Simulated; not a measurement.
# BPt3La, a composed functional: a self-consistent calculation at fixed positions

Program: an electronic-structure code (development build), plane waves with its own PAW datasets. The cell is a known structure type with other elements put in, at an estimated volume. It was generated, and needn't be a real material.

## Input

Lengths are in Å, energies in eV and positions fractional. Keys for the starting density, mixing and convergence are left out.

```yaml
crystal:
  lattice:
    - [4.226926, 0.0, 0.0]
    - [0.0, 4.226926, 0.0]
    - [0.0, 0.0, 4.226926]
  atoms:
    - { symbol: B, position: [0.5, 0.5, 0.5] }
    - { symbol: Pt, position: [0.0, 0.5, 0.5] }
    - { symbol: Pt, position: [0.5, 0.0, 0.5] }
    - { symbol: Pt, position: [0.5, 0.5, 0.0] }
    - { symbol: La, position: [0.0, 0.0, 0.0] }
kpoints:
  mp_grid: { grid: [4, 4, 4], shift: [0.5, 0.5, 0.5] }
magnetization:
  spin_polarized: false
scf:
  occupations: { method: cold, width: 0.297 }
  lower_state_search: "off"
hamiltonian:
  pseudopotentials: { kind: paw }
  xc:
    exchange: { pbe: { weight: 1.0, kappa: 1.268, mu: 0.1507 } }
    correlation: pbesol
basis:
  ecutwfc: 420
```

## Result

- Free energy: -43651.7468 eV per cell, -8730.3494 eV per atom (its zero depends on the PAW datasets)
- Energy extrapolated to zero smearing: -43651.7395 eV per cell
- Valence electrons: 68
- k-points at the start of the run: 4
- Spin: not polarised

Electrons near each atom are the smooth valence density's integral over a sphere (radii in Å: B 1.15, Pt 1.40, La 1.40). The spheres may overlap, only waves up to 11 Å⁻¹ are summed, and the values aren't ionic charges.

| Atom | Electrons |
|---|---|
| B 1 | 3.53 |
| Pt 2 | 17.32 |
| Pt 3 | 17.32 |
| Pt 4 | 17.32 |
| La 5 | 8.46 |

Long-wave Fourier components of the smooth valence density, as the integral over the cell of the density times exp(-iG·r), in electrons:

| h k l | d, Å | Re | Im |
|---|---|---|---|
| 0 0 1 | 4.227 | -9.40 | 0.00 |
| 0 1 0 | 4.227 | -9.40 | 0.00 |
| 1 0 0 | 4.227 | -9.40 | 0.00 |
| 0 1 1 | 2.989 | -5.54 | 0.00 |
| 0 1 -1 | 2.989 | -5.54 | 0.00 |
| 1 0 1 | 2.989 | -5.54 | 0.00 |
| 1 0 -1 | 2.989 | -5.54 | 0.00 |
| 1 1 0 | 2.989 | -5.54 | 0.00 |
| 1 -1 0 | 2.989 | -5.54 | 0.00 |
| 1 1 1 | 2.440 | 27.6 | 0.00 |
| 1 1 -1 | 2.440 | 27.6 | 0.00 |
| 1 -1 1 | 2.440 | 27.6 | 0.00 |
| 1 -1 -1 | 2.440 | 27.6 | 0.00 |
| 0 0 2 | 2.114 | 23.3 | 0.00 |

This state isn't known to be the ground state.
